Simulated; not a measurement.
# Si2ThMn2, r2SCAN: a self-consistent calculation at fixed positions

Program: an electronic-structure code (development build), plane waves with its own PAW datasets. The cell is strained, with displaced atoms. It was generated, and needn't be a real material.

## Input

Lengths are in Å, energies in eV and positions fractional. Keys for the starting density, mixing and convergence are left out.

```yaml
crystal:
  lattice:
    - [-0.062483, 4.036312, -0.012977]
    - [4.043515, -0.062483, 0.061036]
    - [1.910786, 2.003866, -5.287554]
  atoms:
    - { symbol: Si, position: [0.371205, 0.367185, 0.238] }
    - { symbol: Si, position: [0.617618, 0.635183, 0.755258] }
    - { symbol: Th, position: [0.005506, 0.00221, 0.996297] }
    - { symbol: Mn, position: [0.747911, 0.257604, 0.503495] }
    - { symbol: Mn, position: [0.256297, 0.757174, 0.49014] }
kpoints:
  mp_grid: { grid: [5, 5, 4], shift: [0.0, 0.0, 0.0] }
magnetization:
  spin_polarized: false
scf:
  occupations: { method: tetrahedron }
  lower_state_search: "off"
hamiltonian:
  pseudopotentials: { kind: paw }
  xc: r2scan
basis:
  ecutwfc: 500
```

## Result

- Free energy: -22331.7206 eV per cell, -4466.3441 eV per atom (its zero depends on the PAW datasets)
- Valence electrons: 50
- k-points at the start of the run: 51
- Spin: not polarised

Electrons near each atom are the smooth valence density's integral over a sphere (radii in Å: Si 1.40, Th 1.40, Mn 1.40). The spheres may overlap, only waves up to 11 Å⁻¹ are summed, and the values aren't ionic charges.

| Atom | Electrons |
|---|---|
| Si 1 | 3.68 |
| Si 2 | 3.69 |
| Th 3 | 8.51 |
| Mn 4 | 14.67 |
| Mn 5 | 14.67 |

Long-wave Fourier components of the smooth valence density, as its integral over the cell times exp(-iG·r), in electrons:

| h k l | d, Å | Re | Im |
|---|---|---|---|
| 0 0 1 | 5.310 | -18.1 | -0.34 |
| 0 1 0 | 3.815 | 3.22 | -0.06 |
| 1 0 1 | 3.779 | 2.57 | -0.23 |
| 1 0 0 | 3.765 | 2.38 | -0.29 |
| 0 1 1 | 3.740 | 3.77 | -0.02 |
| 1 -1 0 | 2.900 | -14.9 | -0.67 |
| 1 1 1 | 2.812 | -15.0 | 0.81 |
| 0 1 -1 | 2.703 | 3.29 | -0.09 |
| 1 0 2 | 2.668 | 4.91 | 0.14 |
| 0 0 2 | 2.655 | 20.3 | 0.83 |
| 1 0 -1 | 2.653 | 5.08 | -0.19 |
| 0 1 2 | 2.624 | 1.89 | 0.13 |
| 1 -1 1 | 2.573 | 21.2 | 1.00 |
| 1 -1 -1 | 2.518 | 20.8 | 0.14 |

This state isn't known to be the ground state.
